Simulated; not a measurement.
# P6Na6, r2SCAN: a self-consistent calculation at fixed positions

Program: an electronic-structure code (development build), plane waves with its own PAW datasets. The cell is a known structure type with other elements put in, then strained and with its atoms displaced. It was generated, and needn't be a real material.

## Input

Lengths are in Å, energies in eV and positions fractional. Keys for the starting density, mixing and convergence are left out.

```yaml
crystal:
  lattice:
    - [3.736596, 6.56172, -0.066637]
    - [-3.80667, 6.602177, 0.011947]
    - [-0.058948, -0.023686, 5.65537]
  atoms:
    - { symbol: P, position: [0.33387, 0.304719, 0.194769] }
    - { symbol: P, position: [0.330001, 0.37152, 0.783246] }
    - { symbol: P, position: [0.670203, 0.695888, 0.189924] }
    - { symbol: P, position: [0.667918, 0.662019, 0.7849] }
    - { symbol: P, position: [0.008759, 0.970342, 0.304361] }
    - { symbol: P, position: [0.003816, 0.992497, 0.69206] }
    - { symbol: Na, position: [0.291457, 0.716672, 0.006745] }
    - { symbol: Na, position: [0.720815, 0.975012, 0.967465] }
    - { symbol: Na, position: [0.002421, 0.289332, 0.994429] }
    - { symbol: Na, position: [0.671095, 0.356004, 0.492306] }
    - { symbol: Na, position: [0.36592, 0.991449, 0.47522] }
    - { symbol: Na, position: [0.004662, 0.617305, 0.512093] }
kpoints:
  mp_grid: { grid: [3, 3, 3], shift: [0.5, 0.5, 0.0] }
magnetization:
  spin_polarized: false
scf:
  occupations: { method: fermi_dirac, width: 0.0145 }
  lower_state_search: "off"
hamiltonian:
  pseudopotentials: { kind: paw }
  xc: r2scan
basis:
  ecutwfc: 500
```

## Result

- Free energy: -13488.6143 eV per cell, -1124.0512 eV per atom (its zero depends on the PAW datasets)
- Energy extrapolated to zero smearing: -13488.6119 eV per cell
- Valence electrons: 84
- k-points at the start of the run: 14
- Spin: not polarised

Electrons near each atom are the smooth valence density's integral over a sphere (radii in Å: P 1.39, Na 1.40). The spheres may overlap, only waves up to 11 Å⁻¹ are summed, and the values aren't ionic charges.

| Atom | Electrons |
|---|---|
| P 1 | 4.21 |
| P 2 | 4.22 |
| P 3 | 4.30 |
| P 4 | 4.32 |
| P 5 | 4.41 |
| P 6 | 4.43 |
| Na 7 | 8.38 |
| Na 8 | 8.39 |
| Na 9 | 8.32 |
| Na 10 | 8.27 |
| Na 11 | 8.31 |
| Na 12 | 8.34 |

Long-wave Fourier components of the smooth valence density, as the integral over the cell of the density times exp(-iG·r), in electrons:

| h k l | d, Å | Re | Im |
|---|---|---|---|
| 1 1 0 | 6.582 | -0.05 | -1.67 |
| 0 1 0 | 6.574 | 1.84 | 2.38 |
| 1 0 0 | 6.513 | 3.59 | 0.57 |
| 0 0 1 | 5.654 | 1.70 | 0.86 |
| 1 0 -1 | 4.318 | 3.80 | -2.25 |
| 0 1 1 | 4.317 | 2.69 | 0.01 |
| 1 1 -1 | 4.307 | 4.04 | 0.46 |
| 1 1 1 | 4.271 | -0.73 | 1.50 |
| 0 1 -1 | 4.258 | 3.29 | 3.21 |
| 1 0 1 | 4.224 | -0.93 | 0.68 |
| 1 2 0 | 3.811 | -4.87 | -1.03 |
| 2 1 0 | 3.775 | -3.48 | 1.27 |
| 1 -1 0 | 3.771 | -6.31 | 0.80 |
| 2 2 0 | 3.291 | 1.56 | -2.82 |

This state isn't known to be the ground state.
